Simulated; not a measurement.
# V2F6K2, r2SCAN +U: a self-consistent calculation at fixed positions

Program: an electronic-structure code (development build), plane waves with its own PAW datasets. The cell matches entry 4344527 of the Crystallography Open Database, at 0.971 times its volume per atom.

## Input

Lengths are in Å, energies in eV and positions fractional. Keys for the starting density, mixing and convergence are left out.

```yaml
crystal:
  lattice:
    - [8.18107721, 0.0, 0.0]
    - [0.0, 4.09053861, 0.0]
    - [0.0, 0.0, 4.09053861]
  atoms:
    - { symbol: V, position: [0.25, 0.5, 0.5], spin: 2.0 }
    - { symbol: V, position: [0.75, 0.5, 0.5], spin: -2.0 }
    - { symbol: F, position: [0.25, 0.5, 0.0], spin: 0.0 }
    - { symbol: F, position: [0.75, 0.5, 0.0], spin: 0.0 }
    - { symbol: F, position: [0.0, 0.5, 0.5], spin: 0.0 }
    - { symbol: F, position: [0.5, 0.5, 0.5], spin: 0.0 }
    - { symbol: F, position: [0.25, 0.0, 0.5], spin: 0.0 }
    - { symbol: F, position: [0.75, 0.0, 0.5], spin: 0.0 }
    - { symbol: K, position: [0.0, 0.0, 0.0], spin: 0.0 }
    - { symbol: K, position: [0.5, 0.0, 0.0], spin: 0.0 }
kpoints:
  mp_grid: { grid: [3, 5, 5], shift: [0.5, 0.5, 0.5] }
magnetization:
  spin_polarized: true
scf:
  occupations: { method: fermi_dirac }
hamiltonian:
  pseudopotentials: { kind: paw }
  xc: r2scan
  hubbard:
    projectors: all-electron-ortho-atomic
    sites: [{ species: V, l: d, u: 7.36, j: 0.41 }]
basis:
  ecutwfc: 500
```

## Result

- Free energy: -13788.3145 eV per cell, -1378.8314 eV per atom (its zero depends on the PAW datasets)
- Energy extrapolated to zero smearing: -13788.3145 eV per cell
- Valence electrons: 86
- k-points at the start of the run: 12
- Spin: collinear
- Total spin moment of the cell: about 0.0 μB

Electrons near each atom are the smooth valence density's integral over a sphere (radii in Å: V 1.40, F 0.96, K 1.40). The spheres may overlap, only waves up to 11 Å⁻¹ are summed, and the values aren't ionic charges. The spin moments are the program's own, from other spheres that don't overlap.

| Atom | Electrons | Spin moment, μB |
|---|---|---|
| V 1 | 12.37 | 2.27 |
| V 2 | 12.37 | -2.27 |
| F 3 | 6.80 | 0.02 |
| F 4 | 6.80 | -0.02 |
| F 5 | 6.80 | 0.00 |
| F 6 | 6.80 | 0.00 |
| F 7 | 6.80 | 0.02 |
| F 8 | 6.80 | -0.02 |
| K 9 | 7.83 | 0.00 |
| K 10 | 7.83 | 0.00 |

Long-wave Fourier components of the smooth valence density, as its integral over the cell times exp(-iG·r), in electrons:

| h k l | d, Å | Re | Im |
|---|---|---|---|
| 0 0 1 | 4.090 | -19.6 | 0.00 |
| 0 1 0 | 4.090 | -19.6 | 0.00 |
| 2 0 0 | 4.090 | -19.6 | 0.00 |
| 0 1 1 | 2.892 | 15.2 | 0.00 |
| 0 1 -1 | 2.892 | 15.2 | 0.00 |
| 2 0 1 | 2.892 | 15.2 | 0.00 |
| 2 0 -1 | 2.892 | 15.2 | 0.00 |
| 2 1 0 | 2.892 | 15.2 | 0.00 |
| 2 -1 0 | 2.892 | 15.2 | 0.00 |
| 2 1 1 | 2.362 | 22.1 | 0.00 |
| 2 1 -1 | 2.362 | 22.1 | 0.00 |
| 2 -1 1 | 2.362 | 22.1 | 0.00 |
| 2 -1 -1 | 2.362 | 22.1 | 0.00 |
| 0 0 2 | 2.045 | 42.8 | 0.00 |

This state isn't known to be the ground state.
